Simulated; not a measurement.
# Cu4Si2Zr3, PBE: a self-consistent calculation at fixed positions

Program: an electronic-structure code (development build), plane waves with its own PAW datasets. The cell matches entry 1539121 of the Crystallography Open Database, at 0.989 times its volume per atom.

## Input

Lengths are in Å, energies in eV and positions fractional. Keys for the starting density, mixing and convergence are left out.

```yaml
crystal:
  lattice:
    - [3.174602, 5.498568, 0.0]
    - [-3.174602, 5.498568, 0.0]
    - [0.0, 0.0, 3.965761]
  atoms:
    - { symbol: Cu, position: [0.0, 0.0, 0.5] }
    - { symbol: Cu, position: [0.249, 0.751, 0.0] }
    - { symbol: Cu, position: [0.751, 0.0, 0.0] }
    - { symbol: Cu, position: [0.0, 0.249, 0.0] }
    - { symbol: Si, position: [0.3333, 0.3334, 0.0] }
    - { symbol: Si, position: [0.6667, 0.6666, 0.0] }
    - { symbol: Zr, position: [0.58, 0.42, 0.5] }
    - { symbol: Zr, position: [0.42, 0.0, 0.5] }
    - { symbol: Zr, position: [0.0, 0.58, 0.5] }
kpoints:
  mp_grid: { grid: [4, 4, 5], shift: [0.0, 0.0, 0.5] }
magnetization:
  spin_polarized: false
scf:
  occupations: { method: fermi_dirac }
  lower_state_search: "off"
hamiltonian:
  pseudopotentials: { kind: paw }
  xc: pbe
basis:
  ecutwfc: 420
```

## Result

- Free energy: -40328.7357 eV per cell, -4480.9706 eV per atom (its zero depends on the PAW datasets)
- Energy extrapolated to zero smearing: -40328.6751 eV per cell
- Valence electrons: 120
- k-points at the start of the run: 21
- Spin: not polarised

Electrons near each atom are the smooth valence density's integral over a sphere (radii in Å: Cu 1.40, Si 1.40, Zr 1.40). The spheres may overlap, only waves up to 11 Å⁻¹ are summed, and the values aren't ionic charges.

| Atom | Electrons |
|---|---|
| Cu 1 | 18.84 |
| Cu 2 | 18.77 |
| Cu 3 | 18.77 |
| Cu 4 | 18.77 |
| Si 5 | 3.73 |
| Si 6 | 3.73 |
| Zr 7 | 10.11 |
| Zr 8 | 10.11 |
| Zr 9 | 10.11 |

Long-wave Fourier components of the smooth valence density, as its integral over the cell times exp(-iG·r), in electrons:

| h k l | d, Å | Re | Im |
|---|---|---|---|
| 0 1 0 | 5.499 | 25.1 | 0.00 |
| 1 0 0 | 5.499 | 25.1 | 0.00 |
| 1 1 0 | 5.499 | 25.1 | 0.00 |
| 0 0 1 | 3.966 | 12.9 | 0.00 |
| 0 1 1 | 3.216 | 3.66 | 0.00 |
| 0 1 -1 | 3.216 | 3.66 | 0.00 |
| 1 0 1 | 3.216 | 3.66 | 0.00 |
| 1 0 -1 | 3.216 | 3.66 | 0.00 |
| 1 1 1 | 3.216 | 3.66 | 0.00 |
| 1 1 -1 | 3.216 | 3.66 | 0.00 |
| 1 2 0 | 3.175 | -4.84 | 18.4 |
| 1 -1 0 | 3.175 | -4.84 | 18.4 |
| 2 1 0 | 3.175 | -4.84 | -18.4 |
| 0 2 0 | 2.749 | 10.0 | 0.00 |

This state isn't known to be the ground state.
